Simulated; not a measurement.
# HoSi2Ta2, r2SCAN: a self-consistent calculation at fixed positions

Program: an electronic-structure code (development build), plane waves with its own PAW datasets. The cell is a known structure type with other elements put in, then strained and with its atoms displaced. It was generated, and needn't be a real material.

## Input

Lengths are in Å, energies in eV and positions fractional. Keys for the starting density, mixing and convergence are left out.

```yaml
crystal:
  lattice:
    - [0.013375, 4.299046, -0.122535]
    - [4.229852, 0.013375, 0.034357]
    - [2.080892, 2.301447, -5.279859]
  atoms:
    - { symbol: Ho, position: [0.986179, 0.056381, 0.021488] }
    - { symbol: Si, position: [0.409361, 0.343387, 0.206261] }
    - { symbol: Si, position: [0.669506, 0.633727, 0.751679] }
    - { symbol: Ta, position: [0.750265, 0.203135, 0.506575] }
    - { symbol: Ta, position: [0.286737, 0.803561, 0.446059] }
kpoints:
  mp_grid: { grid: [5, 5, 4], shift: [0.5, 0.0, 0.5] }
magnetization:
  spin_polarized: false
scf:
  occupations: { method: fermi_dirac, width: 0.073 }
  lower_state_search: standard
hamiltonian:
  pseudopotentials: { kind: paw }
  xc: r2scan
basis:
  ecutwfc: 500
```

## Result

- Free energy: -32494.3807 eV per cell, -6498.8761 eV per atom (its zero depends on the PAW datasets)
- Energy extrapolated to zero smearing: -32494.2461 eV per cell
- Valence electrons: 55
- k-points at the start of the run: 50
- Spin: not polarised

Electrons near each atom are the smooth valence density's integral over a sphere (radii in Å: Ho 1.40, Si 1.40, Ta 1.40). The spheres may overlap, only waves up to 11 Å⁻¹ are summed, and the values aren't ionic charges.

| Atom | Electrons |
|---|---|
| Ho 1 | 18.98 |
| Si 2 | 4.08 |
| Si 3 | 3.86 |
| Ta 4 | 11.42 |
| Ta 5 | 11.53 |

Long-wave Fourier components of the smooth valence density, as its integral over the cell times exp(-iG·r), in electrons:

| h k l | d, Å | Re | Im |
|---|---|---|---|
| 0 0 1 | 5.229 | -1.59 | -5.30 |
| 1 0 1 | 4.053 | 11.3 | -0.41 |
| 0 1 0 | 3.943 | 17.9 | -5.83 |
| 0 1 1 | 3.899 | 8.38 | -8.46 |
| 1 0 0 | 3.896 | 11.2 | 2.28 |
| 1 1 1 | 3.024 | 1.88 | -5.59 |
| 1 -1 0 | 3.003 | 1.51 | 6.30 |
| 1 0 2 | 2.784 | 16.6 | -1.77 |
| 0 1 -1 | 2.712 | 7.89 | -1.83 |
| 0 1 2 | 2.669 | 9.97 | -7.17 |
| 1 -1 1 | 2.663 | 22.2 | 4.33 |
| 1 1 2 | 2.650 | 22.3 | -4.47 |
| 1 0 -1 | 2.635 | 16.0 | 1.49 |
| 0 0 2 | 2.615 | 20.1 | -0.63 |

This state isn't known to be the ground state.
